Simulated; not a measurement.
# VC6O6, r2SCAN: a self-consistent calculation at fixed positions

Program: an electronic-structure code (development build), plane waves with its own PAW datasets. The system is an isolated atom, molecule or cluster in a periodic box.

## Input

Lengths are in Å, energies in eV and positions fractional. Keys for the starting density, mixing and convergence are left out.

```yaml
crystal:
  lattice:
    - [14.911372, 0.0, 0.0]
    - [0.0, 14.911372, 0.0]
    - [0.0, 0.0, 14.911372]
  atoms:
    - { symbol: V, position: [0.5, 0.5, 0.5] }
    - { symbol: C, position: [0.647995031, 0.5, 0.5] }
    - { symbol: O, position: [0.725117375, 0.5, 0.5] }
    - { symbol: C, position: [0.5, 0.647995031, 0.5] }
    - { symbol: O, position: [0.5, 0.725117375, 0.5] }
    - { symbol: C, position: [0.352004969, 0.5, 0.5] }
    - { symbol: O, position: [0.274882625, 0.5, 0.5] }
    - { symbol: C, position: [0.5, 0.352004969, 0.5] }
    - { symbol: O, position: [0.5, 0.274882625, 0.5] }
    - { symbol: C, position: [0.5, 0.5, 0.647995031] }
    - { symbol: O, position: [0.5, 0.5, 0.725117375] }
    - { symbol: C, position: [0.5, 0.5, 0.352004969] }
    - { symbol: O, position: [0.5, 0.5, 0.274882625] }
kpoints:
  mp_grid: { grid: [1, 1, 1], shift: [0.0, 0.0, 0.0] }
magnetization:
  spin_polarized: false
scf:
  occupations: { method: fermi_dirac }
  lower_state_search: "off"
hamiltonian:
  pseudopotentials: { kind: paw }
  xc: r2scan
basis:
  ecutwfc: 500
```

## Result

- Free energy: -7830.1603 eV per cell, -602.3200 eV per atom (its zero depends on the PAW datasets)
- Energy extrapolated to zero smearing: -7830.0252 eV per cell
- Valence electrons: 73
- k-points at the start of the run: 1
- Spin: not polarised

Electrons near each atom are the smooth valence density's integral over a sphere (radii in Å: V 1.40, C 1.06, O 0.95). The spheres may overlap, only waves up to 11 Å⁻¹ are summed, and the values aren't ionic charges.

| Atom | Electrons |
|---|---|
| V 1 | 12.29 |
| C 2 | 4.72 |
| O 3 | 5.98 |
| C 4 | 4.72 |
| O 5 | 5.98 |
| C 6 | 4.72 |
| O 7 | 5.98 |
| C 8 | 4.72 |
| O 9 | 5.98 |
| C 10 | 4.72 |
| O 11 | 5.98 |
| C 12 | 4.72 |
| O 13 | 5.98 |

Long-wave Fourier components of the smooth valence density, as its integral over the cell times exp(-iG·r), in electrons:

| h k l | d, Å | Re | Im |
|---|---|---|---|
| 0 0 1 | 14.911 | -58.4 | 0.00 |
| 0 1 0 | 14.911 | -58.4 | 0.00 |
| 1 0 0 | 14.911 | -58.4 | 0.00 |
| 0 1 1 | 10.544 | 44.3 | 0.00 |
| 0 1 -1 | 10.544 | 44.3 | 0.00 |
| 1 0 1 | 10.544 | 44.3 | 0.00 |
| 1 0 -1 | 10.544 | 44.3 | 0.00 |
| 1 1 0 | 10.544 | 44.3 | 0.00 |
| 1 -1 0 | 10.544 | 44.3 | 0.00 |
| 1 1 1 | 8.609 | -30.6 | 0.00 |
| 1 1 -1 | 8.609 | -30.6 | 0.00 |
| 1 -1 1 | 8.609 | -30.6 | 0.00 |
| 1 -1 -1 | 8.609 | -30.6 | 0.00 |
| 0 0 2 | 7.456 | 36.2 | 0.00 |

This state isn't known to be the ground state.
